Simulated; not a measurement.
# Ag4Yb4, PBE: a self-consistent calculation at fixed positions

Program: an electronic-structure code (development build), plane waves with its own PAW datasets. The cell is strained, with displaced atoms. It was generated, and needn't be a real material.

## Input

Lengths are in Å, energies in eV and positions fractional. Keys for the starting density, mixing and convergence are left out.

```yaml
crystal:
  lattice:
    - [7.382967, -0.059273, -0.19595]
    - [-0.03647, 4.499877, 0.067814]
    - [-0.155701, 0.087577, 5.908387]
  atoms:
    - { symbol: Ag, position: [0.042595, 0.249505, 0.608101] }
    - { symbol: Ag, position: [0.45513, 0.747863, 0.092355] }
    - { symbol: Ag, position: [0.546947, 0.250864, 0.90256] }
    - { symbol: Ag, position: [0.960832, 0.756299, 0.385532] }
    - { symbol: Yb, position: [0.168709, 0.250307, 0.139718] }
    - { symbol: Yb, position: [0.330344, 0.748617, 0.65076] }
    - { symbol: Yb, position: [0.656339, 0.248342, 0.350348] }
    - { symbol: Yb, position: [0.831704, 0.743884, 0.849382] }
kpoints:
  mp_grid: { grid: [3, 4, 3], shift: [0.0, 0.0, 0.5] }
magnetization:
  spin_polarized: false
scf:
  occupations: { method: fermi_dirac }
  lower_state_search: "off"
hamiltonian:
  pseudopotentials: { kind: paw }
  xc: pbe
basis:
  ecutwfc: 420
```

## Result

- Free energy: -85544.2277 eV per cell, -10693.0285 eV per atom (its zero depends on the PAW datasets)
- Energy extrapolated to zero smearing: -85544.0227 eV per cell
- Valence electrons: 172
- k-points at the start of the run: 19
- Spin: not polarised

Electrons near each atom are the smooth valence density's integral over a sphere (radii in Å: Ag 1.40, Yb 1.40). The spheres may overlap, only waves up to 11 Å⁻¹ are summed, and the values aren't ionic charges.

| Atom | Electrons |
|---|---|
| Ag 1 | 18.22 |
| Ag 2 | 18.28 |
| Ag 3 | 18.28 |
| Ag 4 | 18.22 |
| Yb 5 | 22.01 |
| Yb 6 | 22.05 |
| Yb 7 | 22.04 |
| Yb 8 | 22.01 |

Long-wave Fourier components of the smooth valence density, as its integral over the cell times exp(-iG·r), in electrons:

| h k l | d, Å | Re | Im |
|---|---|---|---|
| 1 0 0 | 7.375 | -1.00 | -1.14 |
| 0 0 1 | 5.900 | 3.18 | 0.91 |
| 1 0 -1 | 4.730 | -24.9 | -0.77 |
| 0 1 0 | 4.498 | -0.39 | -0.02 |
| 1 0 1 | 4.494 | -24.0 | 0.56 |
| 1 -1 0 | 3.866 | 0.24 | -1.51 |
| 1 1 0 | 3.815 | 0.73 | 1.25 |
| 2 0 0 | 3.687 | 13.3 | -2.21 |
| 0 1 1 | 3.629 | -24.8 | -1.37 |
| 0 1 -1 | 3.528 | 22.4 | 0.83 |
| 1 -1 -1 | 3.315 | 26.7 | 1.32 |
| 1 1 -1 | 3.207 | -28.3 | -1.43 |
| 2 0 -1 | 3.203 | 30.0 | 3.27 |
| 1 1 1 | 3.200 | -20.3 | -2.02 |

This state isn't known to be the ground state.
